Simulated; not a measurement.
# Sb4Nd3Au7, PBE: a self-consistent calculation at fixed positions

Program: an electronic-structure code (development build), plane waves with its own PAW datasets. The cell is a known structure type with other elements put in, then strained and with its atoms displaced. It was generated, and needn't be a real material.

## Input

Lengths are in Å, energies in eV and positions fractional. Keys for the starting density, mixing and convergence are left out.

```yaml
crystal:
  lattice:
    - [0.001118, 4.344727, 0.068457]
    - [8.622562, -2.170222, -0.147775]
    - [-1.769198, 2.043424, -8.157175]
  atoms:
    - { symbol: Sb, position: [0.346005, 0.129056, 0.404617] }
    - { symbol: Sb, position: [0.61529, 0.856658, 0.593874] }
    - { symbol: Nd, position: [0.154017, 0.652573, 0.311964] }
    - { symbol: Nd, position: [0.827199, 0.335248, 0.69239] }
    - { symbol: Nd, position: [0.484795, 9.0e-06, 0.992622] }
    - { symbol: Au, position: [0.169544, 0.057247, 0.733713] }
    - { symbol: Au, position: [0.82875, 0.928649, 0.270946] }
    - { symbol: Au, position: [0.3871, 0.605782, 0.842129] }
    - { symbol: Au, position: [0.627874, 0.402708, 0.148581] }
    - { symbol: Au, position: [0.016664, 0.702984, 0.679888] }
    - { symbol: Au, position: [0.984028, 0.30426, 0.330446] }
    - { symbol: Au, position: [0.507903, 0.494166, 0.497082] }
    - { symbol: Sb, position: [0.16747, 0.318569, 0.97765] }
    - { symbol: Sb, position: [0.797313, 0.673085, 0.012718] }
kpoints:
  mp_grid: { grid: [4, 2, 3], shift: [0.5, 0.5, 0.5] }
magnetization:
  spin_polarized: false
scf:
  occupations: { method: fermi_dirac }
  lower_state_search: "off"
hamiltonian:
  pseudopotentials: { kind: paw }
  xc: pbe
basis:
  ecutwfc: 420
```

## Result

- Free energy: -139977.6322 eV per cell, -9998.4023 eV per atom (its zero depends on the PAW datasets)
- Energy extrapolated to zero smearing: -139976.6098 eV per cell
- Valence electrons: 235
- k-points at the start of the run: 12
- Spin: not polarised

Electrons near each atom are the smooth valence density's integral over a sphere (radii in Å: Sb 1.40, Nd 1.40, Au 1.40). The spheres may overlap, only waves up to 11 Å⁻¹ are summed, and the values aren't ionic charges.

| Atom | Electrons |
|---|---|
| Sb 1 | 13.14 |
| Sb 2 | 13.19 |
| Nd 3 | 11.56 |
| Nd 4 | 11.54 |
| Nd 5 | 11.48 |
| Au 6 | 17.94 |
| Au 7 | 17.90 |
| Au 8 | 18.12 |
| Au 9 | 18.06 |
| Au 10 | 18.03 |
| Au 11 | 17.97 |
| Au 12 | 17.91 |
| Sb 13 | 13.31 |
| Sb 14 | 13.36 |

Long-wave Fourier components of the smooth valence density, as its integral over the cell times exp(-iG·r), in electrons:

| h k l | d, Å | Re | Im |
|---|---|---|---|
| 0 1 0 | 8.453 | -20.0 | 1.78 |
| 0 0 1 | 8.211 | -9.96 | 2.26 |
| 0 1 -1 | 6.578 | 15.6 | -1.73 |
| 0 1 1 | 5.380 | -28.7 | 1.69 |
| 0 2 0 | 4.226 | 4.87 | 1.94 |
| 1 0 0 | 4.150 | 1.81 | 0.62 |
| 0 0 2 | 4.106 | -15.3 | 4.49 |
| 0 2 -1 | 4.104 | -30.1 | 0.55 |
| 1 -1 1 | 4.099 | 5.04 | -1.35 |
| 1 -1 0 | 4.062 | 20.8 | -2.27 |
| 0 1 -2 | 4.019 | -28.1 | -4.02 |
| 1 0 1 | 3.994 | 19.1 | -0.56 |
| 0 2 1 | 3.487 | 26.6 | -4.68 |
| 1 0 -1 | 3.469 | -24.8 | 3.15 |

This state isn't known to be the ground state.
